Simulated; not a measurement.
# Cs2NiO3, PBE with spin-orbit coupling: a self-consistent calculation at fixed positions

Program: an electronic-structure code (development build), plane waves with its own PAW datasets. The cell is a known structure type with other elements put in, then strained and with its atoms displaced. It was generated, and needn't be a real material.

## Input

Lengths are in Å, energies in eV and positions fractional. Keys for the starting density, mixing and convergence are left out.

```yaml
crystal:
  lattice:
    - [0.002834, -0.005307, 3.810309]
    - [-0.011208, -4.286975, 0.005957]
    - [6.969748, 2.164316, -1.902973]
  atoms:
    - { symbol: Cs, position: [0.381807, 0.846733, 0.687466] }
    - { symbol: Cs, position: [0.629005, 0.07531, 0.255444] }
    - { symbol: Ni, position: [0.941705, 0.463013, 0.957478], spin: 2, spin_axis: [0.92411, 0.28697, -0.25231] }
    - { symbol: O, position: [0.150827, 0.591442, 0.330422] }
    - { symbol: O, position: [0.855923, 0.32501, 0.707945] }
    - { symbol: O, position: [0.977955, 0.949061, 0.983109] }
kpoints:
  mp_grid: { grid: [5, 5, 3], shift: [0.0, 0.0, 0.5] }
magnetization:
  noncollinear: true
  spin_orbit: true
scf:
  occupations: { method: cold, width: 0.0351 }
hamiltonian:
  pseudopotentials: { kind: paw_fr }
  xc: pbe
basis:
  ecutwfc: 420
```

## Result

- Free energy: -18887.1860 eV per cell, -3147.8643 eV per atom (its zero depends on the PAW datasets)
- Energy extrapolated to zero smearing: -18887.1860 eV per cell
- Valence electrons: 54
- k-points at the start of the run: 75
- Spin: spinor wavefunctions
- Total spin moment of the cell: about (2.4, 0.6, -0.1) μB

Electrons near each atom are the smooth valence density's integral over a sphere (radii in Å: Cs 1.40, Ni 1.38, O 0.95). The spheres may overlap, only waves up to 11 Å⁻¹ are summed, and the values aren't ionic charges. The spin moments are the program's own, under a smooth weight round each atom that overlaps its neighbours', so an atom can show some of a neighbour's spin and they needn't add up to the total.

| Atom | Electrons | Spin moment (x, y, z), μB |
|---|---|---|
| Cs 1 | 6.78 | 0.06, 0.01, 0.00 |
| Cs 2 | 6.75 | 0.05, 0.01, 0.00 |
| Ni 3 | 17.67 | 0.77, 0.21, -0.01 |
| O 4 | 5.38 | 0.64, 0.11, -0.02 |
| O 5 | 5.53 | 0.53, 0.16, -0.01 |
| O 6 | 5.50 | 0.30, 0.07, -0.01 |

Long-wave Fourier components of the smooth valence density, as its integral over the cell times exp(-iG·r), in electrons:

| h k l | d, Å | Re | Im |
|---|---|---|---|
| 0 0 1 | 6.965 | 14.6 | 5.00 |
| 0 1 -1 | 4.103 | -9.46 | 0.23 |
| 0 1 0 | 4.091 | -9.35 | -1.81 |
| 1 0 0 | 3.677 | 18.5 | 5.98 |
| 1 0 -1 | 3.674 | 20.2 | 3.04 |
| 0 0 2 | 3.483 | 3.50 | 7.55 |
| 0 1 -2 | 3.158 | -6.84 | 9.77 |
| 0 1 1 | 3.142 | -4.06 | -5.63 |
| 1 0 1 | 2.948 | 11.4 | 10.9 |
| 1 0 -2 | 2.943 | 14.1 | -6.50 |
| 1 1 -1 | 2.852 | -21.4 | -5.92 |
| 1 -1 0 | 2.844 | -22.0 | 1.31 |
| 1 1 -2 | 2.641 | -2.69 | 1.95 |
| 1 -1 1 | 2.637 | -3.00 | -6.83 |

This state isn't known to be the ground state.
